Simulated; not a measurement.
# InKRb2F6, r2SCAN: a self-consistent calculation at fixed positions

Program: an electronic-structure code (development build), plane waves with its own PAW datasets. The cell is a slab in vacuum. It was generated, and needn't be a real material.

## Input

Lengths are in Å, energies in eV and positions fractional. Keys for the starting density, mixing and convergence are left out.

```yaml
crystal:
  lattice:
    - [6.350628, 0.0, 0.0]
    - [3.288535, 5.638851, 0.0]
    - [0.0, 0.0, 21.23576485]
  atoms:
    - { symbol: In, position: [0.866975, 0.857646, 0.46750418] }
    - { symbol: K, position: [0.173361, 0.183057, 0.59973187] }
    - { symbol: Rb, position: [0.500806, 0.539378, 0.53369316] }
    - { symbol: Rb, position: [0.191395, 0.20999, 0.40471151] }
    - { symbol: F, position: [0.726647, 0.17782, 0.41725964] }
    - { symbol: F, position: [0.66585, 0.793429, 0.40026814] }
    - { symbol: F, position: [0.992562, 0.538477, 0.52152406] }
    - { symbol: F, position: [0.073009, 0.93325, 0.53729592] }
    - { symbol: F, position: [0.550086, 0.006501, 0.5306866] }
    - { symbol: F, position: [0.140656, 0.703387, 0.4201283] }
kpoints:
  mp_grid: { grid: [4, 3, 1], shift: [0.0, 0.5, 0.0] }
magnetization:
  spin_polarized: false
scf:
  occupations: { method: fermi_dirac, width: 0.1353 }
  lower_state_search: "off"
hamiltonian:
  pseudopotentials: { kind: paw }
  xc: r2scan
efield:
  axis: 3
  dipole_correction: true
  amplitude: 0.02
basis:
  ecutwfc: 500
```

## Result

- Free energy: -18577.9506 eV per cell, -1857.7951 eV per atom (its zero depends on the PAW datasets)
- Energy extrapolated to zero smearing: -18577.9494 eV per cell
- Valence electrons: 82
- k-points at the start of the run: 7
- Spin: not polarised

Electrons near each atom are the smooth valence density's integral over a sphere (radii in Å: In 1.40, K 1.40, Rb 1.40, F 0.96). The spheres may overlap, only waves up to 11 Å⁻¹ are summed, and the values aren't ionic charges.

| Atom | Electrons |
|---|---|
| In 1 | 11.89 |
| K 2 | 7.86 |
| Rb 3 | 7.44 |
| Rb 4 | 7.43 |
| F 5 | 6.70 |
| F 6 | 6.71 |
| F 7 | 6.72 |
| F 8 | 6.73 |
| F 9 | 6.70 |
| F 10 | 6.82 |

Long-wave Fourier components of the smooth valence density, as its integral over the cell times exp(-iG·r), in electrons:

| h k l | d, Å | Re | Im |
|---|---|---|---|
| 0 0 1 | 21.236 | -74.1 | -7.83 |
| 0 0 2 | 10.618 | 53.4 | 12.3 |
| 0 0 3 | 7.079 | -27.1 | -11.2 |
| 0 1 0 | 5.639 | 13.8 | 7.73 |
| 1 1 0 | 5.581 | -8.50 | 10.2 |
| 1 0 0 | 5.486 | 12.2 | 1.92 |
| 0 1 1 | 5.450 | -7.64 | -10.1 |
| 0 1 -1 | 5.450 | -16.7 | -6.90 |
| 1 1 1 | 5.398 | 13.2 | -9.90 |
| 1 1 -1 | 5.398 | 0.26 | -11.6 |
| 1 0 1 | 5.311 | -4.97 | -3.34 |
| 1 0 -1 | 5.311 | -17.4 | -2.09 |
| 0 0 4 | 5.309 | 3.79 | 4.94 |
| 0 1 2 | 4.980 | 0.54 | 13.2 |

This state isn't known to be the ground state.
